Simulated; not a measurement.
# Zn2YSi2, LDA: a self-consistent calculation at fixed positions

Program: an electronic-structure code (development build), plane waves with its own PAW datasets. The cell is a known structure type with other elements put in, then strained and with its atoms displaced. It was generated, and needn't be a real material.

## Input

Lengths are in Å, energies in eV and positions fractional. Keys for the starting density, mixing and convergence are left out.

```yaml
crystal:
  lattice:
    - [0.020569, 4.100698, -0.015751]
    - [4.231844, 0.020569, -0.085608]
    - [2.225527, 2.078908, -4.915174]
  atoms:
    - { symbol: Zn, position: [0.753422, 0.270049, 0.500306] }
    - { symbol: Zn, position: [0.247403, 0.776073, 0.478961] }
    - { symbol: "Y", position: [0.941129, 0.063019, 0.00392] }
    - { symbol: Si, position: [0.406684, 0.420329, 0.246885] }
    - { symbol: Si, position: [0.635095, 0.647487, 0.725211] }
kpoints:
  mp_grid: { grid: [5, 5, 4], shift: [0.5, 0.0, 0.0] }
magnetization:
  spin_polarized: false
scf:
  occupations: { method: fermi_dirac, width: 0.031 }
  lower_state_search: "off"
hamiltonian:
  pseudopotentials: { kind: paw }
  xc: lda
basis:
  ecutwfc: 420
```

## Result

- Free energy: -11456.6024 eV per cell, -2291.3205 eV per atom (its zero depends on the PAW datasets)
- Energy extrapolated to zero smearing: -11456.5991 eV per cell
- Valence electrons: 43
- k-points at the start of the run: 51
- Spin: not polarised

Electrons near each atom are the smooth valence density's integral over a sphere (radii in Å: Zn 1.40, Y 1.40, Si 1.40). The spheres may overlap, only waves up to 11 Å⁻¹ are summed, and the values aren't ionic charges.

| Atom | Electrons |
|---|---|
| Zn 1 | 11.75 |
| Zn 2 | 11.76 |
| Y 3 | 8.92 |
| Si 4 | 3.61 |
| Si 5 | 3.60 |

Long-wave Fourier components of the smooth valence density, as its integral over the cell times exp(-iG·r), in electrons:

| h k l | d, Å | Re | Im |
|---|---|---|---|
| 0 0 1 | 4.861 | -12.9 | -1.57 |
| 0 1 1 | 3.937 | 4.84 | -2.60 |
| 0 1 0 | 3.822 | 3.73 | -2.05 |
| 1 0 1 | 3.788 | 2.37 | 2.29 |
| 1 0 0 | 3.768 | 3.74 | 2.80 |
| 1 1 1 | 2.958 | -9.58 | 0.58 |
| 1 -1 0 | 2.930 | -10.9 | 1.33 |
| 0 1 2 | 2.624 | 3.39 | -1.93 |
| 1 1 2 | 2.566 | 19.1 | -0.51 |
| 1 0 2 | 2.552 | 7.40 | 1.68 |
| 1 -1 -1 | 2.535 | 18.0 | 4.15 |
| 1 0 -1 | 2.534 | 5.42 | 1.37 |
| 0 1 -1 | 2.523 | 3.36 | -1.48 |
| 1 1 0 | 2.490 | 19.1 | -2.35 |

This state isn't known to be the ground state.
